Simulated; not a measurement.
# O6Sr2ReDy, PBE: a self-consistent calculation at fixed positions

Program: an electronic-structure code (development build), plane waves with its own PAW datasets. The cell is strained, with displaced atoms. It was generated, and needn't be a real material.

## Input

Lengths are in Å, energies in eV and positions fractional. Keys for the starting density, mixing and convergence are left out.

```yaml
crystal:
  lattice:
    - [-0.013641, 4.241379, 4.267646]
    - [4.190565, -0.00453, 4.258534]
    - [4.172962, 4.214665, 0.013073]
  atoms:
    - { symbol: O, position: [0.757626, 0.245889, 0.255205] }
    - { symbol: O, position: [0.252583, 0.752318, 0.253273] }
    - { symbol: O, position: [0.254841, 0.742175, 0.759095] }
    - { symbol: O, position: [0.753215, 0.244292, 0.744744] }
    - { symbol: O, position: [0.259354, 0.257544, 0.747058] }
    - { symbol: O, position: [0.753814, 0.744121, 0.249791] }
    - { symbol: Sr, position: [0.25626, 0.263877, 0.224568] }
    - { symbol: Sr, position: [0.754191, 0.729305, 0.759698] }
    - { symbol: Re, position: [0.008689, 0.001264, 0.989548] }
    - { symbol: Dy, position: [0.511828, 0.485786, 0.496903] }
kpoints:
  mp_grid: { grid: [4, 4, 4], shift: [0.5, 0.0, 0.5] }
magnetization:
  spin_polarized: true
scf:
  occupations: { method: gaussian, width: 0.0615 }
hamiltonian:
  pseudopotentials: { kind: paw }
  xc: pbe
basis:
  ecutwfc: 420
```

## Result

- Free energy: -31975.2317 eV per cell, -3197.5232 eV per atom (its zero depends on the PAW datasets)
- Energy extrapolated to zero smearing: -31975.2287 eV per cell
- Valence electrons: 91
- k-points at the start of the run: 32
- Spin: collinear
- Total spin moment of the cell: about 3.0 μB

Electrons near each atom are the smooth valence density's integral over a sphere (radii in Å: O 0.95, Sr 1.40, Re 1.40, Dy 1.40). The spheres may overlap, only waves up to 11 Å⁻¹ are summed, and the values aren't ionic charges. The spin moments are the program's own, from other spheres that don't overlap.

| Atom | Electrons | Spin moment, μB |
|---|---|---|
| O 1 | 5.69 | 0.03 |
| O 2 | 5.64 | 0.00 |
| O 3 | 5.66 | -0.04 |
| O 4 | 5.67 | -0.01 |
| O 5 | 5.67 | 0.01 |
| O 6 | 5.63 | 0.01 |
| Sr 7 | 7.93 | 0.00 |
| Sr 8 | 7.93 | -0.01 |
| Re 9 | 13.45 | -1.20 |
| Dy 10 | 18.53 | 5.00 |

Long-wave Fourier components of the smooth valence density, as its integral over the cell times exp(-iG·r), in electrons:

| h k l | d, Å | Re | Im |
|---|---|---|---|
| 1 0 0 | 4.897 | -4.89 | 0.58 |
| 0 1 0 | 4.884 | -6.53 | -1.53 |
| 1 1 1 | 4.876 | -5.88 | -0.49 |
| 0 0 1 | 4.856 | -3.48 | 0.47 |
| 1 1 0 | 4.256 | 23.9 | 0.11 |
| 1 0 1 | 4.230 | 23.8 | -2.04 |
| 0 1 1 | 4.189 | 23.6 | 1.66 |
| 2 1 1 | 3.008 | 20.8 | -0.76 |
| 0 1 -1 | 2.993 | 20.3 | 0.87 |
| 1 -1 0 | 2.987 | 20.4 | -2.28 |
| 1 2 1 | 2.987 | 20.5 | 2.60 |
| 1 0 -1 | 2.984 | 20.4 | -2.70 |
| 1 1 2 | 2.965 | 20.4 | 2.57 |
| 2 1 0 | 2.566 | -2.73 | -0.22 |

This state isn't known to be the ground state. An open f shell has many self-consistent states, and a run often ends in a higher one.
